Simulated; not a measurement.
# Hg2CuHf, a composed functional: a self-consistent calculation at fixed positions

Program: an electronic-structure code (development build), plane waves with its own PAW datasets. The cell is strained, with displaced atoms. It was generated, and needn't be a real material.

## Input

Lengths are in Å, energies in eV and positions fractional. Keys for the starting density, mixing and convergence are left out.

```yaml
crystal:
  lattice:
    - [0.086718, 3.525978, 3.364556]
    - [3.561575, 0.030306, 3.420968]
    - [3.677129, 3.697944, -0.085248]
  atoms:
    - { symbol: Hg, position: [0.960379, 0.016948, 0.985445], spin: 0.0 }
    - { symbol: Hg, position: [0.742936, 0.757513, 0.744785], spin: 0.0 }
    - { symbol: Cu, position: [0.487198, 0.503971, 0.498084], spin: 1.0 }
    - { symbol: Hf, position: [0.226207, 0.260717, 0.27739], spin: 0.0 }
kpoints:
  mp_grid: { grid: [3, 3, 3], shift: [0, 0, 0] }
magnetization:
  spin_polarized: true
scf:
  occupations: { method: gaussian, width: 0.1779 }
hamiltonian:
  pseudopotentials: { kind: paw }
  xc:
    exchange: pbe
    correlation: pbe
    exx: { coeff: 0.192, omega: 0.289 }
basis:
  ecutwfc: 420
```

## Result

The hybrid ran on the mesh above. Its free energy and density were then corrected to a 5×5×4 mesh, by adding the change that a PBE run showed between the two meshes.

- Free energy: -49976.8023 eV per cell, -12494.2006 eV per atom (its zero depends on the PAW datasets)
- Valence electrons: 85
- k-points at the start of the run: 14
- Spin: collinear, with every site's spin moment under 0.01 μB

Electrons near each atom are the smooth valence density's integral over a sphere (radii in Å: Hg 1.40, Cu 1.40, Hf 1.40). The spheres may overlap, only waves up to 11 Å⁻¹ are summed, and the values aren't ionic charges.

| Atom | Electrons |
|---|---|
| Hg 1 | 18.65 |
| Hg 2 | 18.54 |
| Cu 3 | 18.28 |
| Hf 4 | 23.59 |

Long-wave Fourier components of the smooth valence density, as its integral over the cell times exp(-iG·r), in electrons:

| h k l | d, Å | Re | Im |
|---|---|---|---|
| 0 0 1 | 4.221 | -5.06 | -3.54 |
| 1 1 1 | 4.086 | 0.91 | 7.35 |
| 0 1 0 | 4.048 | -1.78 | -6.16 |
| 1 0 0 | 3.961 | 0.78 | -2.31 |
| 1 0 1 | 3.590 | -4.27 | 5.58 |
| 0 1 1 | 3.572 | -2.85 | 4.35 |
| 1 1 0 | 3.433 | -3.30 | 1.33 |
| 1 1 2 | 2.606 | 49.9 | 1.22 |
| 0 1 -1 | 2.532 | 49.5 | -1.83 |
| 1 0 -1 | 2.483 | 48.0 | 7.38 |
| 1 2 1 | 2.467 | 48.4 | -0.64 |
| 1 -1 0 | 2.464 | 47.4 | 9.09 |
| 2 1 1 | 2.433 | 46.6 | 8.25 |
| 1 0 2 | 2.216 | -0.46 | 6.88 |

This state isn't known to be the ground state.
